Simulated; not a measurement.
# S2O8Zn2, a composed functional: a self-consistent calculation at fixed positions

Program: an electronic-structure code (development build), plane waves with its own PAW datasets. The cell is disordered. It was generated, and needn't be a real material.

## Input

Lengths are in Å, energies in eV and positions fractional. Keys for the starting density, mixing and convergence are left out.

```yaml
crystal:
  lattice:
    - [6.806362, 0.180548, -0.375636]
    - [0.110199, 5.120069, -1.015415]
    - [1.012213, 0.543683, 5.636269]
  atoms:
    - { symbol: S, position: [0.457602, 0.73276, 0.498633] }
    - { symbol: S, position: [0.965867, 0.585338, 0.323388] }
    - { symbol: O, position: [0.151565, 0.994813, 0.361789] }
    - { symbol: O, position: [0.539432, 0.98871, 0.891308] }
    - { symbol: O, position: [0.654188, 0.430686, 0.150351] }
    - { symbol: O, position: [0.262426, 0.713117, 0.039099] }
    - { symbol: O, position: [0.289798, 0.260982, 0.106785] }
    - { symbol: O, position: [0.774687, 0.658769, 0.758866] }
    - { symbol: O, position: [0.229473, 0.36416, 0.548415] }
    - { symbol: O, position: [0.494683, 0.426104, 0.824135] }
    - { symbol: Zn, position: [0.956809, 0.064513, 0.959186] }
    - { symbol: Zn, position: [0.757111, 0.132969, 0.494999] }
kpoints:
  mp_grid: { grid: [3, 4, 3], shift: [0.5, 0.0, 0.0] }
magnetization:
  spin_polarized: false
scf:
  occupations: { method: cold, width: 0.0562 }
  lower_state_search: "off"
hamiltonian:
  pseudopotentials: { kind: paw }
  xc: { exchange: { rpw86: 0.86, b88: 0.14 }, correlation: pbesol }
basis:
  ecutwfc: 420
```

## Result

- Free energy: -13089.7547 eV per cell, -1090.8129 eV per atom (its zero depends on the PAW datasets)
- Energy extrapolated to zero smearing: -13089.7544 eV per cell
- Valence electrons: 84
- k-points at the start of the run: 19
- Spin: not polarised

Electrons near each atom are the smooth valence density's integral over a sphere (radii in Å: S 1.32, O 0.95, Zn 1.40). The spheres may overlap, only waves up to 11 Å⁻¹ are summed, and the values aren't ionic charges.

| Atom | Electrons |
|---|---|
| S 1 | 4.54 |
| S 2 | 4.64 |
| O 3 | 5.16 |
| O 4 | 5.11 |
| O 5 | 5.16 |
| O 6 | 5.12 |
| O 7 | 5.09 |
| O 8 | 5.17 |
| O 9 | 5.13 |
| O 10 | 5.09 |
| Zn 11 | 10.52 |
| Zn 12 | 10.59 |

Long-wave Fourier components of the smooth valence density, as its integral over the cell times exp(-iG·r), in electrons:

| h k l | d, Å | Re | Im |
|---|---|---|---|
| 1 0 0 | 6.750 | -0.32 | 3.61 |
| 0 0 1 | 5.678 | 4.19 | 0.28 |
| 0 1 0 | 5.185 | 4.96 | -8.83 |
| 1 0 1 | 4.654 | -9.11 | -11.1 |
| 1 1 0 | 4.259 | 12.8 | 2.39 |
| 1 0 -1 | 4.090 | 6.51 | 2.28 |
| 0 1 -1 | 4.040 | 3.87 | 1.14 |
| 1 -1 0 | 3.979 | 7.99 | 4.96 |
| 0 1 1 | 3.647 | -1.28 | 2.30 |
| 1 -1 1 | 3.526 | 1.14 | -0.70 |
| 1 1 -1 | 3.410 | 8.90 | 1.35 |
| 1 1 1 | 3.404 | 1.31 | -6.73 |
| 2 0 0 | 3.375 | -8.14 | 0.58 |
| 2 0 1 | 3.083 | 8.66 | 10.4 |

This state isn't known to be the ground state.
